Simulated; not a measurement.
# TmN, r2SCAN: a self-consistent calculation at fixed positions

Program: an electronic-structure code (development build), plane waves with its own PAW datasets. The cell is a crystal's, with a point defect. It was generated, and needn't be a real material.

## Input

Lengths are in Å, energies in eV and positions fractional. Keys for the starting density, mixing and convergence are left out.

```yaml
crystal:
  lattice:
    - [-0.004428, 2.395075, 2.346082]
    - [2.366545, -0.011547, 2.353201]
    - [2.307263, 2.342912, 0.047735]
  atoms:
    - { symbol: Tm, position: [0.48624, 0.508248, 0.480339], spin: 2.0 }
    - { symbol: "N", position: [0.988175, 0.016805, 0.026824] }
kpoints:
  mp_grid: { grid: [7, 7, 7], shift: [0.5, 0.0, 0.0] }
magnetization:
  spin_polarized: true
scf:
  occupations: { method: gaussian, width: 0.254 }
hamiltonian:
  pseudopotentials: { kind: paw }
  xc: r2scan
basis:
  ecutwfc: 500
```

## Result

- Free energy: -13311.2528 eV per cell, -6655.6264 eV per atom (its zero depends on the PAW datasets)
- Energy extrapolated to zero smearing: -13311.2521 eV per cell
- Valence electrons: 28
- k-points at the start of the run: 172
- Spin: collinear
- Total spin moment of the cell: about 2.0 μB

Electrons near each atom are the smooth valence density's integral over a sphere (radii in Å: Tm 1.40, N 1.02). The spheres may overlap, only waves up to 11 Å⁻¹ are summed, and the values aren't ionic charges. The spin moments are the program's own, from other spheres that don't overlap.

| Atom | Electrons | Spin moment, μB |
|---|---|---|
| Tm 1 | 21.10 | 1.94 |
| N 2 | 5.00 | 0.03 |

Long-wave Fourier components of the smooth valence density, as its integral over the cell times exp(-iG·r), in electrons:

| h k l | d, Å | Re | Im |
|---|---|---|---|
| 0 1 0 | 2.739 | -11.5 | 0.42 |
| 1 0 0 | 2.727 | -11.4 | -1.03 |
| 1 1 1 | 2.722 | -11.4 | -2.98 |
| 0 0 1 | 2.648 | -11.2 | -2.32 |
| 1 0 1 | 2.374 | 15.8 | 2.50 |
| 0 1 1 | 2.338 | 15.8 | 0.17 |
| 1 1 0 | 2.325 | 15.8 | 0.36 |
| 1 -1 0 | 1.689 | 10.7 | 1.55 |
| 2 1 1 | 1.676 | 10.4 | 2.08 |
| 1 2 1 | 1.669 | 10.5 | 0.56 |
| 0 1 -1 | 1.647 | 10.3 | -1.51 |
| 1 1 2 | 1.643 | 9.96 | 2.04 |
| 1 0 -1 | 1.629 | 10.2 | -0.02 |
| 2 0 1 | 1.442 | -6.35 | -2.24 |

This state isn't known to be the ground state. An open f shell has many self-consistent states, and a run often ends in a higher one.
